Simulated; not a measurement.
# Bi2IO4Lu, PBE: a self-consistent calculation at fixed positions

Program: an electronic-structure code (development build), plane waves with its own PAW datasets. The cell is strained, with displaced atoms. It was generated, and needn't be a real material.

## Input

Lengths are in Å, energies in eV and positions fractional. Keys for the starting density, mixing and convergence are left out.

```yaml
crystal:
  lattice:
    - [3.917742, -0.026649, 0.014804]
    - [-0.026649, 3.914993, -0.010411]
    - [0.036497, -0.025667, 9.674019]
  atoms:
    - { symbol: Bi, position: [0.496918, 0.459436, 0.721464] }
    - { symbol: Bi, position: [0.507685, 0.485364, 0.259935] }
    - { symbol: I, position: [0.958364, 0.007705, 0.495456] }
    - { symbol: O, position: [0.493454, 0.019582, 0.86257] }
    - { symbol: O, position: [0.053053, 0.532131, 0.851761] }
    - { symbol: O, position: [0.453755, 0.0026, 0.111556] }
    - { symbol: O, position: [0.041998, 0.509729, 0.136825] }
    - { symbol: Lu, position: [0.975032, 0.02911, 0.004295] }
kpoints:
  mp_grid: { grid: [5, 5, 2], shift: [0.0, 0.0, 0.5] }
magnetization:
  spin_polarized: false
scf:
  occupations: { method: fermi_dirac }
  lower_state_search: "off"
hamiltonian:
  pseudopotentials: { kind: paw }
  xc: pbe
basis:
  ecutwfc: 420
```

## Result

- Free energy: -49311.6417 eV per cell, -6163.9552 eV per atom (its zero depends on the PAW datasets)
- Energy extrapolated to zero smearing: -49311.6415 eV per cell
- Valence electrons: 96
- k-points at the start of the run: 25
- Spin: not polarised

Electrons near each atom are the smooth valence density's integral over a sphere (radii in Å: Bi 1.40, I 1.40, O 0.95, Lu 1.40). The spheres may overlap, only waves up to 11 Å⁻¹ are summed, and the values aren't ionic charges.

| Atom | Electrons |
|---|---|
| Bi 1 | 12.69 |
| Bi 2 | 12.62 |
| I 3 | 15.13 |
| O 4 | 5.62 |
| O 5 | 5.62 |
| O 6 | 5.65 |
| O 7 | 5.66 |
| Lu 8 | 22.95 |

Long-wave Fourier components of the smooth valence density, as its integral over the cell times exp(-iG·r), in electrons:

| h k l | d, Å | Re | Im |
|---|---|---|---|
| 0 0 1 | 9.674 | 20.1 | -0.29 |
| 0 0 2 | 4.837 | 10.7 | -2.98 |
| 1 0 0 | 3.917 | 11.3 | 1.82 |
| 0 1 0 | 3.915 | 12.3 | -6.89 |
| 1 0 1 | 3.640 | 9.12 | -4.46 |
| 0 1 -1 | 3.635 | 8.93 | -2.02 |
| 0 1 1 | 3.622 | 11.3 | -2.15 |
| 1 0 -1 | 3.622 | 8.45 | -1.86 |
| 0 0 3 | 3.225 | -1.86 | -3.84 |
| 1 0 2 | 3.055 | 39.5 | 6.57 |
| 0 1 -2 | 3.051 | 45.3 | -2.94 |
| 0 1 2 | 3.035 | 43.4 | 0.26 |
| 1 0 -2 | 3.033 | 41.2 | 4.43 |
| 1 -1 0 | 2.788 | 21.9 | 5.09 |

This state isn't known to be the ground state.
